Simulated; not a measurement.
# Au6B2Sr2, PBE: a self-consistent calculation at fixed positions

Program: an electronic-structure code (development build), plane waves with its own PAW datasets. The cell is a known structure type with other elements put in, at an estimated volume. It was generated, and needn't be a real material.

## Input

Lengths are in Å, energies in eV and positions fractional. Keys for the starting density, mixing and convergence are left out.

```yaml
crystal:
  lattice:
    - [6.094013, 0.0, 0.0]
    - [0.0, 6.094013, 0.0]
    - [0.0, 0.0, 5.358895]
  atoms:
    - { symbol: Au, position: [0.0, 0.5, 0.5] }
    - { symbol: Au, position: [0.0, 0.0, 0.5] }
    - { symbol: Au, position: [0.5, 0.0, 0.5] }
    - { symbol: Au, position: [0.5, 0.5, 0.5] }
    - { symbol: Au, position: [0.25, 0.25, 0.82043] }
    - { symbol: Au, position: [0.75, 0.75, 0.17957] }
    - { symbol: B, position: [0.25, 0.25, 0.2665] }
    - { symbol: B, position: [0.75, 0.75, 0.7335] }
    - { symbol: Sr, position: [0.25, 0.75, 0.0] }
    - { symbol: Sr, position: [0.75, 0.25, 0.0] }
kpoints:
  mp_grid: { grid: [3, 3, 4], shift: [0.5, 0.5, 0.0] }
magnetization:
  spin_polarized: false
scf:
  occupations: { method: fermi_dirac }
  lower_state_search: "off"
hamiltonian:
  pseudopotentials: { kind: paw }
  xc: pbe
basis:
  ecutwfc: 420
```

## Result

- Free energy: -86297.7921 eV per cell, -8629.7792 eV per atom (its zero depends on the PAW datasets)
- Energy extrapolated to zero smearing: -86297.7333 eV per cell
- Valence electrons: 140
- k-points at the start of the run: 9
- Spin: not polarised

Electrons near each atom are the smooth valence density's integral over a sphere (radii in Å: Au 1.40, B 1.15, Sr 1.40). The spheres may overlap, only waves up to 11 Å⁻¹ are summed, and the values aren't ionic charges.

| Atom | Electrons |
|---|---|
| Au 1 | 17.86 |
| Au 2 | 17.86 |
| Au 3 | 17.86 |
| Au 4 | 17.86 |
| Au 5 | 17.96 |
| Au 6 | 17.96 |
| B 7 | 2.38 |
| B 8 | 2.38 |
| Sr 9 | 8.03 |
| Sr 10 | 8.03 |

Long-wave Fourier components of the smooth valence density, as its integral over the cell times exp(-iG·r), in electrons:

| h k l | d, Å | Re | Im |
|---|---|---|---|
| 0 0 1 | 5.359 | -36.4 | 0.00 |
| 1 1 0 | 4.309 | -20.8 | 0.00 |
| 1 -1 0 | 4.309 | 20.8 | 0.00 |
| 0 1 1 | 4.024 | 22.1 | 0.00 |
| 0 1 -1 | 4.024 | -22.1 | 0.00 |
| 1 0 1 | 4.024 | 22.1 | 0.00 |
| 1 0 -1 | 4.024 | -22.1 | 0.00 |
| 1 1 1 | 3.358 | -0.40 | 0.00 |
| 1 1 -1 | 3.358 | -0.40 | 0.00 |
| 1 -1 1 | 3.358 | 0.40 | 0.00 |
| 1 -1 -1 | 3.358 | 0.40 | 0.00 |
| 0 2 0 | 3.047 | 11.7 | 0.00 |
| 2 0 0 | 3.047 | 11.7 | 0.00 |
| 0 0 2 | 2.679 | 34.6 | 0.00 |

This state isn't known to be the ground state.
